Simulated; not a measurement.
# V2O6Y2, PBE +U: a self-consistent calculation at fixed positions

Program: an electronic-structure code (development build), plane waves with its own PAW datasets. The cell is a known structure type with other elements put in, at an estimated volume. It was generated, and needn't be a real material.

## Input

Lengths are in Å, energies in eV and positions fractional. Keys for the starting density, mixing and convergence are left out.

```yaml
crystal:
  lattice:
    - [3.99872397, 0.0, 0.0]
    - [0.0, 3.99872397, 0.0]
    - [0.0, 0.0, 7.99744794]
  symmetry: { detect: false, time_reversal: true }
  atoms:
    - { symbol: V, position: [0.0, 0.0, 0.0], spin: 2.0 }
    - { symbol: V, position: [0.0, 0.0, 0.5], spin: -2.0 }
    - { symbol: O, position: [0.5, 0.0, 0.0] }
    - { symbol: O, position: [0.5, 0.0, 0.5] }
    - { symbol: O, position: [0.0, 0.5, 0.0] }
    - { symbol: O, position: [0.0, 0.5, 0.5] }
    - { symbol: O, position: [0.0, 0.0, 0.25] }
    - { symbol: O, position: [0.0, 0.0, 0.75] }
    - { symbol: "Y", position: [0.5, 0.5, 0.25] }
    - { symbol: "Y", position: [0.5, 0.5, 0.75] }
kpoints:
  mp_grid: { grid: [5, 5, 3], shift: [0.5, 0.5, 0.5] }
magnetization:
  spin_polarized: true
scf:
  occupations: { method: fermi_dirac }
hamiltonian:
  pseudopotentials: { kind: paw }
  xc: pbe
  hubbard:
    projectors: all-electron-ortho-atomic
    sites: [{ species: V, l: d, u_eff: 4.9 }]
basis:
  ecutwfc: 420
```

## Result

- Free energy: -16931.3630 eV per cell, -1693.1363 eV per atom (its zero depends on the PAW datasets)
- Energy extrapolated to zero smearing: -16931.3630 eV per cell
- Valence electrons: 84
- k-points at the start of the run: 38
- Spin: collinear
- Total spin moment of the cell: about 0.0 μB

Electrons near each atom are the smooth valence density's integral over a sphere (radii in Å: V 1.40, O 0.95, Y 1.40). The spheres may overlap, only waves up to 11 Å⁻¹ are summed, and the values aren't ionic charges. The spin moments are the program's own, from other spheres that don't overlap.

| Atom | Electrons | Spin moment, μB |
|---|---|---|
| V 1 | 12.85 | 1.53 |
| V 2 | 12.85 | -1.53 |
| O 3 | 5.69 | 0.00 |
| O 4 | 5.69 | 0.00 |
| O 5 | 5.69 | 0.00 |
| O 6 | 5.69 | 0.00 |
| O 7 | 5.69 | 0.00 |
| O 8 | 5.69 | 0.00 |
| Y 9 | 8.49 | 0.00 |
| Y 10 | 8.49 | 0.00 |

Long-wave Fourier components of the smooth valence density, as the integral over the cell of the density times exp(-iG·r), in electrons:

| h k l | d, Å | Re | Im |
|---|---|---|---|
| 0 0 2 | 3.999 | 16.4 | 0.00 |
| 0 1 0 | 3.999 | 16.4 | 0.00 |
| 1 0 0 | 3.999 | 16.4 | 0.00 |
| 1 0 1 | 3.577 | 0.04 | 0.00 |
| 1 0 -1 | 3.577 | -0.04 | 0.00 |
| 0 1 2 | 2.828 | 16.8 | 0.00 |
| 0 1 -2 | 2.828 | 16.6 | 0.00 |
| 1 0 2 | 2.828 | 16.7 | 0.00 |
| 1 0 -2 | 2.828 | 16.7 | 0.00 |
| 1 1 0 | 2.828 | 16.7 | 0.00 |
| 1 -1 0 | 2.828 | 16.7 | 0.00 |
| 1 1 1 | 2.666 | 0.11 | 0.00 |
| 1 1 -1 | 2.666 | 0.06 | 0.00 |
| 1 -1 1 | 2.666 | -0.06 | 0.00 |

This state isn't known to be the ground state.
